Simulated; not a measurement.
# YbCs3, PBE: a self-consistent calculation at fixed positions

Program: an electronic-structure code (development build), plane waves with its own PAW datasets. The cell is a known structure type with other elements put in, at an estimated volume. It was generated, and needn't be a real material.

## Input

Lengths are in Å, energies in eV and positions fractional. Keys for the starting density, mixing and convergence are left out.

```yaml
crystal:
  lattice:
    - [5.4342454, 0.0, 0.0]
    - [0.0, 5.4342454, 0.0]
    - [0.0, 0.0, 5.4342454]
  atoms:
    - { symbol: Yb, position: [0.0, 0.0, 0.0], spin: 1, spin_axis: [1.0, 0.0, 0.0] }
    - { symbol: Cs, position: [0.0, 0.5, 0.5] }
    - { symbol: Cs, position: [0.5, 0.0, 0.5] }
    - { symbol: Cs, position: [0.5, 0.5, 0.0] }
kpoints:
  mp_grid: { grid: [4, 4, 4], shift: [0.0, 0.0, 0.0] }
magnetization:
  noncollinear: true
  spin_orbit: false
  spin_spiral: { q: [0.333333, 0.0, 0.0] }
scf:
  occupations: { method: fermi_dirac, width: 0.0742 }
hamiltonian:
  pseudopotentials: { kind: paw }
  xc: pbe
basis:
  ecutwfc: 420
```

## Result

- Free energy: -30803.8310 eV per cell, -7700.9578 eV per atom (its zero depends on the PAW datasets)
- Energy extrapolated to zero smearing: -30803.7758 eV per cell
- Valence electrons: 51
- k-points at the start of the run: 18
- Spin: spinor wavefunctions, with every site's spin moment under 0.01 μB

Electrons near each atom are the smooth valence density's integral over a sphere (radii in Å: Yb 1.40, Cs 1.40). The spheres may overlap, only waves up to 11 Å⁻¹ are summed, and the values aren't ionic charges.

| Atom | Electrons |
|---|---|
| Yb 1 | 22.07 |
| Cs 2 | 6.73 |
| Cs 3 | 6.73 |
| Cs 4 | 6.73 |

Long-wave Fourier components of the smooth valence density, as its integral over the cell times exp(-iG·r), in electrons:

| h k l | d, Å | Re | Im |
|---|---|---|---|
| 0 0 1 | 5.434 | 14.8 | 0.00 |
| 0 1 0 | 5.434 | 14.8 | 0.00 |
| 1 0 0 | 5.434 | 14.8 | 0.00 |
| 0 1 1 | 3.843 | 14.2 | 0.00 |
| 0 1 -1 | 3.843 | 14.2 | 0.00 |
| 1 0 1 | 3.843 | 14.2 | 0.00 |
| 1 0 -1 | 3.843 | 14.2 | 0.00 |
| 1 1 0 | 3.843 | 14.2 | 0.00 |
| 1 -1 0 | 3.843 | 14.2 | 0.00 |
| 1 1 1 | 3.138 | 26.4 | 0.00 |
| 1 1 -1 | 3.138 | 26.4 | 0.00 |
| 1 -1 1 | 3.138 | 26.4 | 0.00 |
| 1 -1 -1 | 3.138 | 26.4 | 0.00 |
| 0 0 2 | 2.717 | 22.7 | 0.00 |

This state isn't known to be the ground state.
